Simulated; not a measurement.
# TeBr2In8, PBE: a self-consistent calculation at fixed positions

Program: an electronic-structure code (development build), plane waves with its own PAW datasets. The cell is a known structure type with other elements put in, then strained and with its atoms displaced. It was generated, and needn't be a real material.

## Input

Lengths are in Å, energies in eV and positions fractional. Keys for the starting density, mixing and convergence are left out.

```yaml
crystal:
  lattice:
    - [4.896219, 0.015759, 0.009198]
    - [0.015759, 4.838486, 0.05553]
    - [0.024014, 0.144976, 12.557923]
  atoms:
    - { symbol: Te, position: [0.003178, 0.969829, 0.507049] }
    - { symbol: Br, position: [0.984007, 0.008776, 0.816168] }
    - { symbol: Br, position: [0.975285, 0.01446, 0.183436] }
    - { symbol: In, position: [0.522288, 0.014792, 0.009796] }
    - { symbol: In, position: [0.025936, 0.50438, 0.999905] }
    - { symbol: In, position: [0.015604, 0.486854, 0.613447] }
    - { symbol: In, position: [0.543205, 0.996059, 0.619603] }
    - { symbol: In, position: [0.979632, 0.492872, 0.378136] }
    - { symbol: In, position: [0.482822, 0.03722, 0.358507] }
    - { symbol: In, position: [0.502742, 0.520295, 0.805658] }
    - { symbol: In, position: [0.492145, 0.485332, 0.20207] }
kpoints:
  mp_grid: { grid: [4, 4, 2], shift: [0.0, 0.5, 0.5] }
magnetization:
  spin_polarized: false
scf:
  occupations: { method: fermi_dirac }
  lower_state_search: "off"
hamiltonian:
  pseudopotentials: { kind: paw }
  xc: pbe
basis:
  ecutwfc: 420
```

## Result

- Free energy: -57328.3422 eV per cell, -5211.6675 eV per atom (its zero depends on the PAW datasets)
- Energy extrapolated to zero smearing: -57328.2797 eV per cell
- Valence electrons: 134
- k-points at the start of the run: 16
- Spin: not polarised

Electrons near each atom are the smooth valence density's integral over a sphere (radii in Å: Te 1.40, Br 1.40, In 1.40). The spheres may overlap, only waves up to 11 Å⁻¹ are summed, and the values aren't ionic charges.

| Atom | Electrons |
|---|---|
| Te 1 | 14.36 |
| Br 2 | 6.02 |
| Br 3 | 6.04 |
| In 4 | 11.30 |
| In 5 | 11.30 |
| In 6 | 11.54 |
| In 7 | 11.49 |
| In 8 | 11.48 |
| In 9 | 11.43 |
| In 10 | 11.30 |
| In 11 | 11.37 |

Long-wave Fourier components of the smooth valence density, as its integral over the cell times exp(-iG·r), in electrons:

| h k l | d, Å | Re | Im |
|---|---|---|---|
| 0 0 1 | 12.555 | -12.5 | -1.92 |
| 0 0 2 | 6.278 | 11.1 | -1.84 |
| 1 0 0 | 4.896 | 2.41 | 2.39 |
| 0 1 0 | 4.837 | 1.70 | -2.07 |
| 1 0 1 | 4.567 | -17.7 | 1.10 |
| 1 0 -1 | 4.556 | -14.8 | -3.16 |
| 0 1 1 | 4.549 | -17.4 | -1.00 |
| 0 1 -1 | 4.480 | -9.16 | -0.71 |
| 0 0 3 | 4.185 | 8.98 | 4.89 |
| 0 1 2 | 3.875 | 17.6 | -1.23 |
| 1 0 2 | 3.868 | 24.4 | -1.21 |
| 1 0 -2 | 3.854 | 21.8 | 0.01 |
| 0 1 -2 | 3.790 | 16.0 | 5.30 |
| 1 1 0 | 3.452 | -15.5 | 7.45 |

This state isn't known to be the ground state.
